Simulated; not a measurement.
# Ag2F6Rb2O, r2SCAN: a self-consistent calculation at fixed positions

Program: an electronic-structure code (development build), plane waves with its own PAW datasets. The cell is a crystal's, with a point defect. It was generated, and needn't be a real material.

## Input

Lengths are in Å, energies in eV and positions fractional. Keys for the starting density, mixing and convergence are left out.

```yaml
crystal:
  lattice:
    - [-3.255132, 3.257463, 4.339352]
    - [3.262472, -3.261963, 4.348239]
    - [3.267406, 3.274238, -4.34273]
  atoms:
    - { symbol: Ag, position: [0.498048, 0.000979, 0.499852] }
    - { symbol: Ag, position: [0.995911, 0.498389, 0.498777] }
    - { symbol: F, position: [0.751473, 0.251812, 0.505979] }
    - { symbol: F, position: [0.253286, 0.753058, 0.506933] }
    - { symbol: Rb, position: [0.253702, 0.251779, 0.006237] }
    - { symbol: Rb, position: [0.746295, 0.750016, 0.000496] }
    - { symbol: F, position: [0.728228, 0.233411, 0.961528] }
    - { symbol: F, position: [0.231767, 0.2715, 0.501494] }
    - { symbol: F, position: [0.27429, 0.773227, 0.045307] }
    - { symbol: F, position: [0.768232, 0.727804, 0.500245] }
    - { symbol: O, position: [0.277542, 0.72572, 0.877071] }
kpoints:
  mp_grid: { grid: [4, 4, 4], shift: [0.0, 0.0, 0.0] }
magnetization:
  spin_polarized: false
scf:
  occupations: { method: methfessel_paxton, width: 0.0473 }
  lower_state_search: "off"
hamiltonian:
  pseudopotentials: { kind: paw }
  xc: r2scan
basis:
  ecutwfc: 500
```

## Result

- Free energy: -27179.0159 eV per cell, -2470.8196 eV per atom (its zero depends on the PAW datasets)
- Energy extrapolated to zero smearing: -27179.0157 eV per cell
- Valence electrons: 104
- k-points at the start of the run: 36
- Spin: not polarised

Electrons near each atom are the smooth valence density's integral over a sphere (radii in Å: Ag 1.40, F 0.96, Rb 1.40, O 0.95). The spheres may overlap, only waves up to 11 Å⁻¹ are summed, and the values aren't ionic charges.

| Atom | Electrons |
|---|---|
| Ag 1 | 18.02 |
| Ag 2 | 18.34 |
| F 3 | 6.71 |
| F 4 | 6.71 |
| Rb 5 | 7.44 |
| Rb 6 | 7.45 |
| F 7 | 6.69 |
| F 8 | 6.69 |
| F 9 | 8.14 |
| F 10 | 6.69 |
| O 11 | 7.59 |

Long-wave Fourier components of the smooth valence density, as its integral over the cell times exp(-iG·r), in electrons:

| h k l | d, Å | Re | Im |
|---|---|---|---|
| 0 1 0 | 5.224 | -0.96 | 4.65 |
| 0 1 -1 | 5.223 | 3.21 | 4.11 |
| 1 0 0 | 5.218 | -1.76 | -4.70 |
| 1 0 -1 | 5.215 | -4.39 | -2.73 |
| 0 0 1 | 4.627 | -29.0 | 3.73 |
| 1 -1 0 | 4.609 | -36.7 | 1.02 |
| 1 1 -1 | 4.344 | 34.6 | -3.50 |
| 1 -1 1 | 3.266 | 21.2 | -1.94 |
| 1 -1 -1 | 3.265 | 23.3 | 4.79 |
| 1 1 0 | 3.167 | -19.8 | -1.22 |
| 1 1 -2 | 3.166 | -24.5 | -4.60 |
| 0 2 -1 | 3.164 | -27.6 | 2.39 |
| 2 0 -1 | 3.158 | -25.4 | 3.11 |
| 0 1 1 | 2.773 | 1.74 | 2.15 |

This state isn't known to be the ground state.
